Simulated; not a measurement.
# S2LaRb, RPBE: a self-consistent calculation at fixed positions

Program: an electronic-structure code (development build), plane waves with its own PAW datasets. The cell is a known structure type with other elements put in, then strained and with its atoms displaced. It was generated, and needn't be a real material.

## Input

Lengths are in Å, energies in eV and positions fractional. Keys for the starting density, mixing and convergence are left out.

```yaml
crystal:
  lattice:
    - [4.39288, -0.001953, 0.018906]
    - [-2.198131, 3.826269, 0.016293]
    - [0.034847, -2.49717, 7.751171]
  atoms:
    - { symbol: S, position: [0.215395, 0.438427, 0.703212] }
    - { symbol: S, position: [0.75428, 0.522953, 0.282272] }
    - { symbol: La, position: [0.484084, 0.991814, 0.493848] }
    - { symbol: Rb, position: [0.013881, 0.019419, 0.993637] }
kpoints:
  mp_grid: { grid: [5, 5, 3], shift: [0.5, 0.5, 0.5] }
magnetization:
  spin_polarized: false
scf:
  occupations: { method: gaussian, width: 0.1684 }
  lower_state_search: "off"
hamiltonian:
  pseudopotentials: { kind: paw }
  xc: rpbe
basis:
  ecutwfc: 420
```

## Result

- Free energy: -11352.4403 eV per cell, -2838.1101 eV per atom (its zero depends on the PAW datasets)
- Energy extrapolated to zero smearing: -11352.4403 eV per cell
- Valence electrons: 32
- k-points at the start of the run: 38
- Spin: not polarised

Electrons near each atom are the smooth valence density's integral over a sphere (radii in Å: S 1.32, La 1.40, Rb 1.40). The spheres may overlap, only waves up to 11 Å⁻¹ are summed, and the values aren't ionic charges.

| Atom | Electrons |
|---|---|
| S 1 | 5.32 |
| S 2 | 5.31 |
| La 3 | 8.08 |
| Rb 4 | 7.48 |

Long-wave Fourier components of the smooth valence density, as its integral over the cell times exp(-iG·r), in electrons:

| h k l | d, Å | Re | Im |
|---|---|---|---|
| 0 0 1 | 7.768 | -4.04 | -0.17 |
| 0 0 2 | 3.884 | 4.36 | 0.26 |
| 1 0 0 | 3.767 | 0.82 | -0.92 |
| 0 1 -1 | 3.766 | -0.31 | -0.94 |
| 1 -1 0 | 3.761 | 0.99 | -0.11 |
| 0 1 0 | 3.649 | 3.52 | -1.21 |
| 1 -1 1 | 3.623 | 3.24 | 0.71 |
| 1 0 -1 | 3.604 | 3.25 | -0.68 |
| 1 0 1 | 3.208 | 14.6 | 1.20 |
| 1 -1 -1 | 3.188 | 14.5 | -0.39 |
| 0 1 -2 | 3.178 | 14.6 | -0.83 |
| 0 1 1 | 2.977 | 2.77 | -0.25 |
| 1 -1 2 | 2.951 | 2.02 | 0.09 |
| 1 0 -2 | 2.928 | 2.05 | -0.76 |

This state isn't known to be the ground state.
